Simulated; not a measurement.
# TeSc8, a composed functional: a self-consistent calculation at fixed positions

Program: an electronic-structure code (development build), plane waves with its own PAW datasets. The cell is a known structure type with other elements put in, at an estimated volume. It was generated, and needn't be a real material.

## Input

Lengths are in Å, energies in eV and positions fractional. Keys for the starting density, mixing and convergence are left out.

```yaml
crystal:
  lattice:
    - [8.659876, 0.0, 0.0]
    - [-4.329938, 7.499674, 0.0]
    - [0.0, 0.0, 3.547662]
  atoms:
    - { symbol: Te, position: [0.0, 0.0, 0.5] }
    - { symbol: Sc, position: [0.6135, 0.0, 0.5] }
    - { symbol: Sc, position: [0.3865, 0.3865, 0.5] }
    - { symbol: Sc, position: [0.0, 0.6135, 0.5] }
    - { symbol: Sc, position: [0.3333, 0.6667, 0.0] }
    - { symbol: Sc, position: [0.6667, 0.3333, 0.0] }
    - { symbol: Sc, position: [0.277, 0.0, 0.0] }
    - { symbol: Sc, position: [0.723, 0.723, 0.0] }
    - { symbol: Sc, position: [0.0, 0.277, 0.0] }
kpoints:
  mp_grid: { grid: [1, 1, 3], shift: [0, 0, 0] }
magnetization:
  spin_polarized: false
scf:
  occupations: { method: fermi_dirac }
hamiltonian:
  pseudopotentials: { kind: paw }
  xc:
    exchange: pbe
    correlation: pbe
    exx: [{ coeff: 0.22, omega: 0.482 }, { coeff: 0.069 }]
basis:
  ecutwfc: 420
```

## Result

The hybrid ran on the mesh above. Its free energy and density were then corrected to a 3×3×5 mesh, by adding the change that a PBE run showed between the two meshes.

- Free energy: -24074.4598 eV per cell, -2674.9400 eV per atom (its zero depends on the PAW datasets)
- Valence electrons: 104
- k-points at the start of the run: 2
- Spin: not polarised

Electrons near each atom are the smooth valence density's integral over a sphere (radii in Å: Te 1.40, Sc 1.40). The spheres may overlap, only waves up to 11 Å⁻¹ are summed, and the values aren't ionic charges.

| Atom | Electrons |
|---|---|
| Te 1 | 14.28 |
| Sc 2 | 9.32 |
| Sc 3 | 9.32 |
| Sc 4 | 9.32 |
| Sc 5 | 9.41 |
| Sc 6 | 9.41 |
| Sc 7 | 9.37 |
| Sc 8 | 9.37 |
| Sc 9 | 9.37 |

Long-wave Fourier components of the smooth valence density, as its integral over the cell times exp(-iG·r), in electrons:

| h k l | d, Å | Re | Im |
|---|---|---|---|
| 0 1 0 | 7.500 | 6.03 | 0.00 |
| 1 0 0 | 7.500 | 6.03 | 0.00 |
| 1 -1 0 | 7.500 | 6.01 | 0.00 |
| 1 1 0 | 4.330 | 6.80 | -0.09 |
| 1 -2 0 | 4.330 | 6.80 | -0.09 |
| 2 -1 0 | 4.330 | 6.80 | 0.09 |
| 0 2 0 | 3.750 | 6.76 | 0.00 |
| 2 0 0 | 3.750 | 6.76 | 0.00 |
| 2 -2 0 | 3.750 | 6.78 | 0.00 |
| 0 0 1 | 3.548 | 3.64 | 0.00 |
| 0 1 1 | 3.207 | -8.71 | 0.00 |
| 0 1 -1 | 3.207 | -8.71 | 0.00 |
| 1 0 1 | 3.207 | -8.71 | 0.00 |
| 1 0 -1 | 3.207 | -8.71 | 0.00 |

This state isn't known to be the ground state.
